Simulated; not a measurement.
# Cu2Bi4S8K2, a composed functional: a self-consistent calculation at fixed positions

Program: an electronic-structure code (development build), plane waves with its own PAW datasets. The cell is a slab in vacuum. It was generated, and needn't be a real material.

## Input

Lengths are in Å, energies in eV and positions fractional. Keys for the starting density, mixing and convergence are left out.

```yaml
crystal:
  lattice:
    - [14.481127, 0.0, 0.0]
    - [0.00097, 4.086069, 0.0]
    - [0.0, 0.0, 14.825956]
  atoms:
    - { symbol: Cu, position: [0.519461, 0.42879, 0.297601] }
    - { symbol: Cu, position: [0.034186, 0.97359, 0.098181] }
    - { symbol: Bi, position: [0.818613, 0.456938, 0.047489] }
    - { symbol: Bi, position: [0.321308, 0.942894, 0.309458] }
    - { symbol: S, position: [0.36731, 0.458293, 0.199577] }
    - { symbol: S, position: [0.874367, 0.959388, 0.21488] }
    - { symbol: S, position: [0.638716, 0.351005, 0.173048] }
    - { symbol: S, position: [0.145155, 0.937834, 0.208263] }
    - { symbol: Bi, position: [0.715416, 0.900208, 0.287476] }
    - { symbol: Bi, position: [0.208442, 0.457835, 0.113383] }
    - { symbol: S, position: [0.77187, 0.47559, 0.420276] }
    - { symbol: S, position: [0.272315, 0.439267, 0.448423] }
    - { symbol: K, position: [0.003183, 0.495925, 0.32421] }
    - { symbol: K, position: [0.512992, 0.964495, 0.059904] }
    - { symbol: S, position: [0.995024, 0.471465, 0.035195] }
    - { symbol: S, position: [0.49548, 0.933675, 0.367754] }
kpoints:
  mp_grid: { grid: [2, 5, 1], shift: [0.5, 0.5, 0.0] }
magnetization:
  spin_polarized: false
scf:
  occupations: { method: fermi_dirac, width: 0.0318 }
  lower_state_search: "off"
hamiltonian:
  pseudopotentials: { kind: paw }
  xc: { exchange: { b88: 0.77, rpw86: 0.23 }, correlation: vwn5 }
basis:
  ecutwfc: 420
```

## Result

- Free energy: -74075.9965 eV per cell, -4629.7498 eV per atom (its zero depends on the PAW datasets)
- Energy extrapolated to zero smearing: -74075.9746 eV per cell
- Valence electrons: 164
- k-points at the start of the run: 5
- Spin: not polarised

Electrons near each atom are the smooth valence density's integral over a sphere (radii in Å: Cu 1.40, Bi 1.40, S 1.32, K 1.40). The spheres may overlap, only waves up to 11 Å⁻¹ are summed, and the values aren't ionic charges.

| Atom | Electrons |
|---|---|
| Cu 1 | 18.44 |
| Cu 2 | 18.58 |
| Bi 3 | 12.62 |
| Bi 4 | 12.69 |
| S 5 | 5.39 |
| S 6 | 5.25 |
| S 7 | 5.30 |
| S 8 | 5.40 |
| Bi 9 | 12.65 |
| Bi 10 | 12.77 |
| S 11 | 5.07 |
| S 12 | 5.02 |
| K 13 | 7.80 |
| K 14 | 7.81 |
| S 15 | 5.37 |
| S 16 | 5.30 |

Long-wave Fourier components of the smooth valence density, as its integral over the cell times exp(-iG·r), in electrons:

| h k l | d, Å | Re | Im |
|---|---|---|---|
| 0 0 1 | 14.826 | 28.1 | -113 |
| 1 0 0 | 14.481 | 0.20 | -1.13 |
| 1 0 1 | 10.360 | 25.3 | 11.1 |
| 1 0 -1 | 10.360 | 31.6 | -8.40 |
| 0 0 2 | 7.413 | -21.6 | -13.5 |
| 2 0 0 | 7.241 | 6.88 | -1.50 |
| 1 0 2 | 6.599 | 17.1 | -29.1 |
| 1 0 -2 | 6.599 | 33.4 | 34.0 |
| 2 0 1 | 6.506 | 6.56 | -12.8 |
| 2 0 -1 | 6.506 | 15.2 | -1.57 |
| 2 0 2 | 5.180 | -14.3 | 2.55 |
| 2 0 -2 | 5.180 | 11.7 | 7.37 |
| 0 0 3 | 4.942 | 26.7 | -19.7 |
| 3 0 0 | 4.827 | -2.89 | -3.26 |

This state isn't known to be the ground state.
